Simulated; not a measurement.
# BiSe2, PBE: a self-consistent calculation at fixed positions

Program: an electronic-structure code (development build), plane waves with its own PAW datasets. The cell is a known structure type with other elements put in, at an estimated volume. It was generated, and needn't be a real material.

## Input

Lengths are in Å, energies in eV and positions fractional. Keys for the starting density, mixing and convergence are left out.

```yaml
crystal:
  lattice:
    - [4.054434, 0.0, 0.0]
    - [-2.027217, 3.511247, 0.0]
    - [0.0, 0.0, 6.210271]
  atoms:
    - { symbol: Bi, position: [0.0, 0.0, 0.0] }
    - { symbol: Se, position: [0.33333, 0.66667, 0.265] }
    - { symbol: Se, position: [0.66667, 0.33333, 0.735] }
kpoints:
  mp_grid: { grid: [5, 5, 3], shift: [0.0, 0.0, 0.0] }
magnetization:
  spin_polarized: false
scf:
  occupations: { method: fermi_dirac }
  lower_state_search: "off"
hamiltonian:
  pseudopotentials: { kind: paw }
  xc: pbe
basis:
  ecutwfc: 420
```

## Result

- Free energy: -23335.0499 eV per cell, -7778.3500 eV per atom (its zero depends on the PAW datasets)
- Energy extrapolated to zero smearing: -23335.0101 eV per cell
- Valence electrons: 47
- k-points at the start of the run: 12
- Spin: not polarised

Electrons near each atom are the smooth valence density's integral over a sphere (radii in Å: Bi 1.40, Se 1.40). The spheres may overlap, only waves up to 11 Å⁻¹ are summed, and the values aren't ionic charges.

| Atom | Electrons |
|---|---|
| Bi 1 | 12.68 |
| Se 2 | 14.86 |
| Se 3 | 14.86 |

Long-wave Fourier components of the smooth valence density, as its integral over the cell times exp(-iG·r), in electrons:

| h k l | d, Å | Re | Im |
|---|---|---|---|
| 0 0 1 | 6.210 | 9.74 | 0.00 |
| 0 1 0 | 3.511 | -2.84 | 0.00 |
| 1 0 0 | 3.511 | -2.84 | 0.00 |
| 1 -1 0 | 3.511 | -2.84 | 0.00 |
| 0 0 2 | 3.105 | -13.7 | 0.00 |
| 0 1 1 | 3.057 | 28.0 | 0.00 |
| 0 1 -1 | 3.057 | -9.97 | 0.00 |
| 1 0 1 | 3.057 | -9.97 | 0.00 |
| 1 0 -1 | 3.057 | 28.0 | 0.00 |
| 1 -1 1 | 3.057 | 28.0 | 0.00 |
| 1 -1 -1 | 3.057 | -9.97 | 0.00 |
| 0 1 2 | 2.326 | 11.7 | 0.00 |
| 0 1 -2 | 2.326 | 17.3 | 0.00 |
| 1 0 2 | 2.326 | 17.3 | 0.00 |

This state isn't known to be the ground state.
